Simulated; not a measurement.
# Rb2Li2Cr2O8, r2SCAN: a self-consistent calculation at fixed positions

Program: an electronic-structure code (development build), plane waves with its own PAW datasets. The cell matches entry 2100903 of the Crystallography Open Database, at 0.998 times its volume per atom.

## Input

Lengths are in Å, energies in eV and positions fractional. Keys for the starting density, mixing and convergence are left out.

```yaml
crystal:
  lattice:
    - [5.41860559, 0.0, 0.0]
    - [-2.7093028, 4.69265433, 0.0]
    - [0.0, 0.0, 9.15357659]
  atoms:
    - { symbol: Rb, position: [0.0, 0.0, 0.0] }
    - { symbol: Rb, position: [0.0, 0.0, 0.5] }
    - { symbol: Li, position: [0.3333, 0.6667, 0.184] }
    - { symbol: Li, position: [0.6667, 0.3333, 0.684] }
    - { symbol: Cr, position: [0.3333, 0.6667, 0.794] }
    - { symbol: Cr, position: [0.6667, 0.3333, 0.294] }
    - { symbol: O, position: [0.3333, 0.6667, 0.9721] }
    - { symbol: O, position: [0.6667, 0.3333, 0.4721] }
    - { symbol: O, position: [0.3922, 0.3537, 0.2372] }
    - { symbol: O, position: [0.6463, 0.0385, 0.2372] }
    - { symbol: O, position: [0.9615, 0.6078, 0.2372] }
    - { symbol: O, position: [0.3537, 0.3922, 0.7372] }
    - { symbol: O, position: [0.0385, 0.6463, 0.7372] }
    - { symbol: O, position: [0.6078, 0.9615, 0.7372] }
kpoints:
  mp_grid: { grid: [4, 4, 2], shift: [0.0, 0.0, 0.0] }
magnetization:
  spin_polarized: false
scf:
  occupations: { method: fermi_dirac }
  lower_state_search: "off"
hamiltonian:
  pseudopotentials: { kind: paw }
  xc: r2scan
basis:
  ecutwfc: 500
```

## Result

- Free energy: -18289.7102 eV per cell, -1306.4079 eV per atom (its zero depends on the PAW datasets)
- Energy extrapolated to zero smearing: -18289.7102 eV per cell
- Valence electrons: 100
- k-points at the start of the run: 14
- Spin: not polarised

Electrons near each atom are the smooth valence density's integral over a sphere (radii in Å: Rb 1.40, Li 1.40, Cr 1.40, O 0.95). The spheres may overlap, only waves up to 11 Å⁻¹ are summed, and the values aren't ionic charges.

| Atom | Electrons |
|---|---|
| Rb 1 | 7.46 |
| Rb 2 | 7.46 |
| Li 3 | 3.64 |
| Li 4 | 3.64 |
| Cr 5 | 17.12 |
| Cr 6 | 17.12 |
| O 7 | 5.75 |
| O 8 | 5.75 |
| O 9 | 5.75 |
| O 10 | 5.75 |
| O 11 | 5.75 |
| O 12 | 5.75 |
| O 13 | 5.75 |
| O 14 | 5.75 |

Long-wave Fourier components of the smooth valence density, as its integral over the cell times exp(-iG·r), in electrons:

| h k l | d, Å | Re | Im |
|---|---|---|---|
| 0 1 0 | 4.693 | -11.0 | 0.00 |
| 1 0 0 | 4.693 | -11.0 | 0.00 |
| 1 -1 0 | 4.693 | -11.0 | 0.00 |
| 0 0 2 | 4.577 | -31.7 | 6.93 |
| 0 1 1 | 4.176 | -20.5 | 15.3 |
| 0 1 -1 | 4.176 | 20.5 | 15.3 |
| 1 0 1 | 4.176 | 20.5 | -15.3 |
| 1 0 -1 | 4.176 | -20.5 | -15.3 |
| 1 -1 1 | 4.176 | -20.5 | 15.3 |
| 1 -1 -1 | 4.176 | 20.5 | 15.3 |
| 0 1 2 | 3.276 | 18.2 | -4.60 |
| 0 1 -2 | 3.276 | 18.2 | 4.60 |
| 1 0 2 | 3.276 | 18.2 | -4.60 |
| 1 0 -2 | 3.276 | 18.2 | 4.60 |

This state isn't known to be the ground state.
